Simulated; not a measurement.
# Mn2S4Rb4, PBE: a self-consistent calculation at fixed positions

Program: an electronic-structure code (development build), plane waves with its own PAW datasets. The cell is a known structure type with other elements put in, then strained and with its atoms displaced. It was generated, and needn't be a real material.

## Input

Lengths are in Å, energies in eV and positions fractional. Keys for the starting density, mixing and convergence are left out.

```yaml
crystal:
  lattice:
    - [-0.009453, -0.003809, 6.405794]
    - [7.30564, 0.001435, -0.010733]
    - [3.658901, 6.867194, -3.212345]
  atoms:
    - { symbol: Mn, position: [0.24895, 0.020178, 0.995176] }
    - { symbol: Mn, position: [0.733485, 0.02365, 0.005568] }
    - { symbol: S, position: [0.879281, 0.294135, 0.777875] }
    - { symbol: S, position: [0.05959, 0.715639, 0.169813] }
    - { symbol: S, position: [0.596904, 0.090195, 0.202836] }
    - { symbol: S, position: [0.386546, 0.904823, 0.808195] }
    - { symbol: Rb, position: [0.139132, 0.154833, 0.327475] }
    - { symbol: Rb, position: [0.848026, 0.80372, 0.704239] }
    - { symbol: Rb, position: [0.388994, 0.509014, 0.711976] }
    - { symbol: Rb, position: [0.621, 0.521479, 0.299743] }
kpoints:
  mp_grid: { grid: [3, 3, 3], shift: [0.0, 0.0, 0.0] }
magnetization:
  spin_polarized: false
scf:
  occupations: { method: fermi_dirac, width: 0.0171 }
  lower_state_search: "off"
hamiltonian:
  pseudopotentials: { kind: paw }
  xc: pbe
basis:
  ecutwfc: 420
```

## Result

- Free energy: -24479.6370 eV per cell, -2447.9637 eV per atom (its zero depends on the PAW datasets)
- Energy extrapolated to zero smearing: -24479.6290 eV per cell
- Valence electrons: 90
- k-points at the start of the run: 14
- Spin: not polarised

Electrons near each atom are the smooth valence density's integral over a sphere (radii in Å: Mn 1.40, S 1.32, Rb 1.40). The spheres may overlap, only waves up to 11 Å⁻¹ are summed, and the values aren't ionic charges.

| Atom | Electrons |
|---|---|
| Mn 1 | 14.09 |
| Mn 2 | 14.15 |
| S 3 | 5.22 |
| S 4 | 5.19 |
| S 5 | 5.28 |
| S 6 | 5.23 |
| Rb 7 | 7.46 |
| Rb 8 | 7.46 |
| Rb 9 | 7.46 |
| Rb 10 | 7.46 |

Long-wave Fourier components of the smooth valence density, as its integral over the cell times exp(-iG·r), in electrons:

| h k l | d, Å | Re | Im |
|---|---|---|---|
| 0 0 1 | 6.865 | 25.0 | 1.14 |
| 0 1 1 | 6.450 | 23.0 | -3.57 |
| 0 1 0 | 6.448 | 25.2 | -1.27 |
| 1 0 -1 | 5.808 | -1.79 | 0.35 |
| 1 0 0 | 5.802 | -2.75 | 1.78 |
| 1 -1 -1 | 4.824 | -4.08 | 0.00 |
| 1 1 0 | 4.809 | 2.59 | -1.79 |
| 1 -1 -2 | 3.949 | -6.71 | -2.92 |
| 1 -1 0 | 3.945 | 4.71 | -2.26 |
| 1 1 -1 | 3.940 | 0.34 | 1.87 |
| 1 1 1 | 3.938 | -3.51 | 3.65 |
| 0 1 2 | 3.879 | 33.5 | -3.00 |
| 0 1 -1 | 3.878 | 31.2 | 0.09 |
| 1 0 -2 | 3.726 | -2.95 | -1.65 |

This state isn't known to be the ground state.
